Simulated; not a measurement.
# Bi2Te6I3, r2SCAN: a self-consistent calculation at fixed positions

Program: an electronic-structure code (development build), plane waves with its own PAW datasets. The cell is a known structure type with other elements put in, then strained and with its atoms displaced. It was generated, and needn't be a real material.

## Input

Lengths are in Å, energies in eV and positions fractional. Keys for the starting density, mixing and convergence are left out.

```yaml
crystal:
  lattice:
    - [2.29614, 3.989479, 0.003078]
    - [-2.307543, 3.996063, -0.00838]
    - [0.059141, -2.676631, 22.254854]
  atoms:
    - { symbol: Bi, position: [0.010566, 0.973653, 0.998329] }
    - { symbol: Te, position: [0.084941, 0.090576, 0.259842] }
    - { symbol: Te, position: [0.375064, 0.359052, 0.084265] }
    - { symbol: Te, position: [0.616296, 0.656696, 0.91113] }
    - { symbol: Bi, position: [0.282511, 0.272561, 0.822972] }
    - { symbol: Te, position: [0.903306, 0.947215, 0.738289] }
    - { symbol: Te, position: [0.82536, 0.812616, 0.438041] }
    - { symbol: I, position: [0.727214, 0.718077, 0.177538] }
    - { symbol: I, position: [0.445171, 0.451038, 0.347321] }
    - { symbol: Te, position: [0.197709, 0.207097, 0.570596] }
    - { symbol: I, position: [0.57539, 0.527958, 0.650944] }
kpoints:
  mp_grid: { grid: [5, 5, 1], shift: [0.0, 0.5, 0.5] }
magnetization:
  spin_polarized: false
scf:
  occupations: { method: gaussian, width: 0.2338 }
  lower_state_search: "off"
hamiltonian:
  pseudopotentials: { kind: paw }
  xc: r2scan
basis:
  ecutwfc: 500
```

## Result

- Free energy: -89372.2997 eV per cell, -8124.7545 eV per atom (its zero depends on the PAW datasets)
- Energy extrapolated to zero smearing: -89372.1891 eV per cell
- Valence electrons: 177
- k-points at the start of the run: 13
- Spin: not polarised

Electrons near each atom are the smooth valence density's integral over a sphere (radii in Å: Bi 1.40, Te 1.40, I 1.40). The spheres may overlap, only waves up to 11 Å⁻¹ are summed, and the values aren't ionic charges.

| Atom | Electrons |
|---|---|
| Bi 1 | 12.62 |
| Te 2 | 13.88 |
| Te 3 | 13.97 |
| Te 4 | 14.05 |
| Bi 5 | 12.63 |
| Te 6 | 13.99 |
| Te 7 | 13.84 |
| I 8 | 15.00 |
| I 9 | 14.91 |
| Te 10 | 13.85 |
| I 11 | 14.98 |

Long-wave Fourier components of the smooth valence density, as its integral over the cell times exp(-iG·r), in electrons:

| h k l | d, Å | Re | Im |
|---|---|---|---|
| 0 0 1 | 22.253 | 5.26 | -0.63 |
| 0 0 2 | 11.126 | -10.6 | -2.48 |
| 0 0 3 | 7.418 | 9.59 | 2.16 |
| 0 0 4 | 5.563 | -8.81 | 2.26 |
| 0 0 5 | 4.451 | 8.72 | -1.58 |
| 1 1 -1 | 3.986 | -2.21 | -3.46 |
| 0 1 0 | 3.985 | -3.50 | 0.08 |
| 1 0 0 | 3.977 | -4.77 | 2.83 |
| 0 1 -1 | 3.967 | -2.13 | 2.22 |
| 1 1 0 | 3.964 | 0.74 | 1.62 |
| 1 0 -1 | 3.954 | -2.23 | 0.02 |
| 1 1 -2 | 3.884 | 0.25 | 1.87 |
| 0 1 1 | 3.879 | 6.08 | 5.99 |
| 1 0 1 | 3.878 | -2.63 | -1.57 |

This state isn't known to be the ground state.
